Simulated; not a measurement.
# Tm3SiMn3Ga2, PBE +U: a self-consistent calculation at fixed positions

Program: an electronic-structure code (development build), plane waves with its own PAW datasets. The cell matches entry 1532930 of the Crystallography Open Database, at 1.036 times its volume per atom.

## Input

Lengths are in Å, energies in eV and positions fractional. Keys for the starting density, mixing and convergence are left out.

```yaml
crystal:
  lattice:
    - [6.95731364, 0.0, 0.0]
    - [-3.47865682, 6.02520565, 0.0]
    - [0.0, 0.0, 4.23915445]
  atoms:
    - { symbol: Tm, position: [0.568, 0.0, 0.5] }
    - { symbol: Tm, position: [0.432, 0.432, 0.5] }
    - { symbol: Tm, position: [0.0, 0.568, 0.5] }
    - { symbol: Si, position: [0.0, 0.0, 0.5] }
    - { symbol: Mn, position: [0.242, 0.0, 0.0] }
    - { symbol: Mn, position: [0.758, 0.758, 0.0] }
    - { symbol: Mn, position: [0.0, 0.242, 0.0] }
    - { symbol: Ga, position: [0.3333, 0.6667, 0.0] }
    - { symbol: Ga, position: [0.6667, 0.3333, 0.0] }
kpoints:
  mp_grid: { grid: [3, 3, 4], shift: [0.0, 0.0, 0.0] }
magnetization:
  spin_polarized: true
scf:
  occupations: { method: fermi_dirac }
hamiltonian:
  pseudopotentials: { kind: paw }
  xc: pbe
  hubbard:
    projectors: all-electron-ortho-atomic
    sites:
      - { species: Mn, l: d, u_eff: 5.38 }
      - { species: Tm, l: f, u_eff: 2.68 }
basis:
  ecutwfc: 420
```

## Result

- Free energy: -58628.7468 eV per cell, -6514.3052 eV per atom (its zero depends on the PAW datasets)
- Energy extrapolated to zero smearing: -58628.6134 eV per cell
- Valence electrons: 144
- k-points at the start of the run: 19 (the crystal's symmetry wasn't imposed)
- Spin: collinear
- Total spin moment of the cell: about 6.2 μB

Electrons near each atom are the smooth valence density's integral over a sphere (radii in Å: Tm 1.40, Si 1.40, Mn 1.40, Ga 1.40). The spheres may overlap, only waves up to 11 Å⁻¹ are summed, and the values aren't ionic charges. The spin moments are the program's own, from other spheres that don't overlap.

| Atom | Electrons | Spin moment, μB |
|---|---|---|
| Tm 1 | 20.89 | 1.44 |
| Tm 2 | 20.89 | -1.41 |
| Tm 3 | 20.89 | 1.44 |
| Si 4 | 3.37 | -0.03 |
| Mn 5 | 14.04 | 4.45 |
| Mn 6 | 14.05 | -4.42 |
| Mn 7 | 14.04 | 4.45 |
| Ga 8 | 12.29 | -0.02 |
| Ga 9 | 12.29 | -0.02 |

Long-wave Fourier components of the smooth valence density, as its integral over the cell times exp(-iG·r), in electrons:

| h k l | d, Å | Re | Im |
|---|---|---|---|
| 1 0 0 | 6.025 | -10.8 | 0.01 |
| 1 -1 0 | 6.025 | -10.9 | 0.00 |
| 0 1 0 | 6.025 | -10.8 | 0.01 |
| 0 0 1 | 4.239 | 0.11 | 0.00 |
| 2 -1 0 | 3.479 | -8.37 | -5.84 |
| 1 1 0 | 3.479 | -8.36 | 5.86 |
| 1 -2 0 | 3.479 | -8.37 | 5.84 |
| 1 0 1 | 3.467 | 14.7 | 0.01 |
| 1 0 -1 | 3.467 | 14.7 | 0.01 |
| 1 -1 1 | 3.467 | 14.7 | 0.00 |
| 1 -1 -1 | 3.467 | 14.7 | 0.00 |
| 0 1 1 | 3.467 | 14.7 | 0.01 |
| 0 1 -1 | 3.467 | 14.7 | 0.01 |
| 2 0 0 | 3.013 | 18.2 | 0.02 |

A later search on this cell and these settings reached a lower state, so the state above isn't the ground state. An open f shell has many self-consistent states, and a run often ends in a higher one.
